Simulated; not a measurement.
# Lu2As2O7F, a composed functional: a self-consistent calculation at fixed positions

Program: an electronic-structure code (development build), plane waves with its own PAW datasets. The cell is a crystal's, with a point defect. It was generated, and needn't be a real material.

## Input

Lengths are in Å, energies in eV and positions fractional. Keys for the starting density, mixing and convergence are left out.

```yaml
crystal:
  lattice:
    - [-3.633867, 3.575688, 3.190061]
    - [3.555842, -3.6095, 3.140722]
    - [3.672365, 3.647998, -3.227793]
  atoms:
    - { symbol: Lu, position: [0.85404, 0.10422, 0.725762] }
    - { symbol: Lu, position: [0.115508, 0.903086, 0.233873] }
    - { symbol: As, position: [0.562923, 0.350506, 0.257415] }
    - { symbol: As, position: [0.349986, 0.589584, 0.725637] }
    - { symbol: O, position: [0.655565, 0.220893, 0.437009] }
    - { symbol: O, position: [0.197041, 0.265401, 0.560061] }
    - { symbol: O, position: [0.253332, 0.197996, 0.061803] }
    - { symbol: O, position: [0.195726, 0.633479, 0.925794] }
    - { symbol: O, position: [0.36685, 0.820221, 0.562735] }
    - { symbol: O, position: [0.845035, 0.38946, 0.097565] }
    - { symbol: F, position: [0.713175, 0.797275, 0.912294] }
    - { symbol: O, position: [0.772447, 0.739981, 0.418079] }
kpoints:
  mp_grid: { grid: [4, 4, 4], shift: [0.0, 0.5, 0.0] }
magnetization:
  spin_polarized: false
scf:
  occupations: { method: cold, width: 0.0688 }
  lower_state_search: "off"
hamiltonian:
  pseudopotentials: { kind: paw }
  xc:
    exchange: { pbe: { weight: 1.0, kappa: 1.294, mu: 0.2386 } }
    correlation: { pbe: { weight: 1.0, beta: 0.0878 } }
total_charge: -1
basis:
  ecutwfc: 420
```

## Result

- Free energy: -44034.4872 eV per cell, -3669.5406 eV per atom (its zero depends on the PAW datasets)
- Energy extrapolated to zero smearing: -44034.4879 eV per cell
- Valence electrons: 130
- k-points at the start of the run: 32
- Spin: not polarised

Electrons near each atom are the smooth valence density's integral over a sphere (radii in Å: Lu 1.40, As 1.40, O 0.95, F 0.96). The spheres may overlap, only waves up to 11 Å⁻¹ are summed, and the values aren't ionic charges.

| Atom | Electrons |
|---|---|
| Lu 1 | 22.92 |
| Lu 2 | 22.89 |
| As 3 | 16.84 |
| As 4 | 16.75 |
| O 5 | 5.89 |
| O 6 | 6.03 |
| O 7 | 6.06 |
| O 8 | 5.75 |
| O 9 | 5.69 |
| O 10 | 5.58 |
| F 11 | 6.88 |
| O 12 | 5.75 |

Long-wave Fourier components of the smooth valence density, as its integral over the cell times exp(-iG·r), in electrons:

| h k l | d, Å | Re | Im |
|---|---|---|---|
| 0 0 1 | 5.136 | -3.72 | -0.39 |
| 1 -1 0 | 5.082 | 8.80 | 3.45 |
| 1 0 -1 | 4.819 | 16.2 | -3.09 |
| 0 1 -1 | 4.785 | -4.58 | 6.34 |
| 1 0 0 | 4.736 | 8.91 | -1.63 |
| 0 1 0 | 4.705 | 14.1 | -2.91 |
| 1 -1 -1 | 3.613 | 65.4 | 0.59 |
| 1 -1 1 | 3.611 | -63.7 | -10.4 |
| 1 1 -1 | 3.165 | 1.28 | -0.86 |
| 1 0 -2 | 2.919 | 4.25 | 6.43 |
| 0 1 -2 | 2.911 | -0.10 | 6.78 |
| 2 -1 -1 | 2.888 | -0.66 | -3.59 |
| 2 -1 0 | 2.870 | -6.67 | -0.55 |
| 1 -2 1 | 2.866 | -3.16 | -8.41 |

This state isn't known to be the ground state.
